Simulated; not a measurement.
# Yb4Cd4Sn4, r2SCAN: a self-consistent calculation at fixed positions

Program: an electronic-structure code (development build), plane waves with its own PAW datasets. The cell is a slab in vacuum. It was generated, and needn't be a real material.

## Input

Lengths are in Å, energies in eV and positions fractional. Keys for the starting density, mixing and convergence are left out.

```yaml
crystal:
  lattice:
    - [7.751053, 0.0, 0.0]
    - [0.420571, -9.265011, 0.0]
    - [0.0, 0.0, 16.432354]
  atoms:
    - { symbol: Yb, position: [0.059848, 0.654751, 0.195549] }
    - { symbol: Yb, position: [0.442734, 0.204751, 0.060076] }
    - { symbol: Yb, position: [0.553242, 0.830983, 0.193982] }
    - { symbol: Yb, position: [0.961923, 0.302284, 0.067491] }
    - { symbol: Cd, position: [0.146022, 0.044525, 0.197394] }
    - { symbol: Cd, position: [0.33577, 0.536916, 0.058339] }
    - { symbol: Cd, position: [0.644154, 0.459659, 0.200732] }
    - { symbol: Cd, position: [0.890325, 0.925844, 0.057567] }
    - { symbol: Sn, position: [0.278236, 0.38537, 0.203503] }
    - { symbol: Sn, position: [0.254922, 0.878693, 0.070495] }
    - { symbol: Sn, position: [0.748908, 0.142602, 0.195255] }
    - { symbol: Sn, position: [0.766672, 0.632823, 0.066506] }
kpoints:
  mp_grid: { grid: [3, 2, 1], shift: [0.0, 0.0, 0.0] }
magnetization:
  spin_polarized: false
scf:
  occupations: { method: fermi_dirac }
  lower_state_search: standard
hamiltonian:
  pseudopotentials: { kind: paw }
  xc: r2scan
basis:
  ecutwfc: 500
```

## Result

- Free energy: -112448.4968 eV per cell, -9370.7081 eV per atom (its zero depends on the PAW datasets)
- Energy extrapolated to zero smearing: -112448.2849 eV per cell
- Valence electrons: 232
- k-points at the start of the run: 4
- Spin: not polarised

Electrons near each atom are the smooth valence density's integral over a sphere (radii in Å: Yb 1.40, Cd 1.40, Sn 1.40). The spheres may overlap, only waves up to 11 Å⁻¹ are summed, and the values aren't ionic charges.

| Atom | Electrons |
|---|---|
| Yb 1 | 22.00 |
| Yb 2 | 21.96 |
| Yb 3 | 21.95 |
| Yb 4 | 21.95 |
| Cd 5 | 18.69 |
| Cd 6 | 18.68 |
| Cd 7 | 18.69 |
| Cd 8 | 18.68 |
| Sn 9 | 12.29 |
| Sn 10 | 12.29 |
| Sn 11 | 12.22 |
| Sn 12 | 12.24 |

Long-wave Fourier components of the smooth valence density, as the integral over the cell of the density times exp(-iG·r), in electrons:

| h k l | d, Å | Re | Im |
|---|---|---|---|
| 0 0 1 | 16.432 | 142 | -152 |
| 0 1 0 | 9.265 | -5.43 | -1.95 |
| 0 0 2 | 8.216 | -9.32 | -144 |
| 0 1 1 | 8.071 | 2.16 | -1.92 |
| 0 1 -1 | 8.071 | -5.90 | -10.7 |
| 1 0 0 | 7.743 | 3.68 | -7.58 |
| 1 0 1 | 7.004 | 1.46 | -6.60 |
| 1 0 -1 | 7.004 | 8.21 | -5.52 |
| 0 1 2 | 6.147 | 1.79 | -12.0 |
| 0 1 -2 | 6.147 | 3.40 | -15.8 |
| 1 1 0 | 6.079 | 6.61 | 5.98 |
| 1 -1 0 | 5.813 | 12.5 | -2.60 |
| 1 1 1 | 5.701 | 2.22 | 3.86 |
| 1 1 -1 | 5.701 | 5.34 | 12.1 |

This state isn't known to be the ground state.
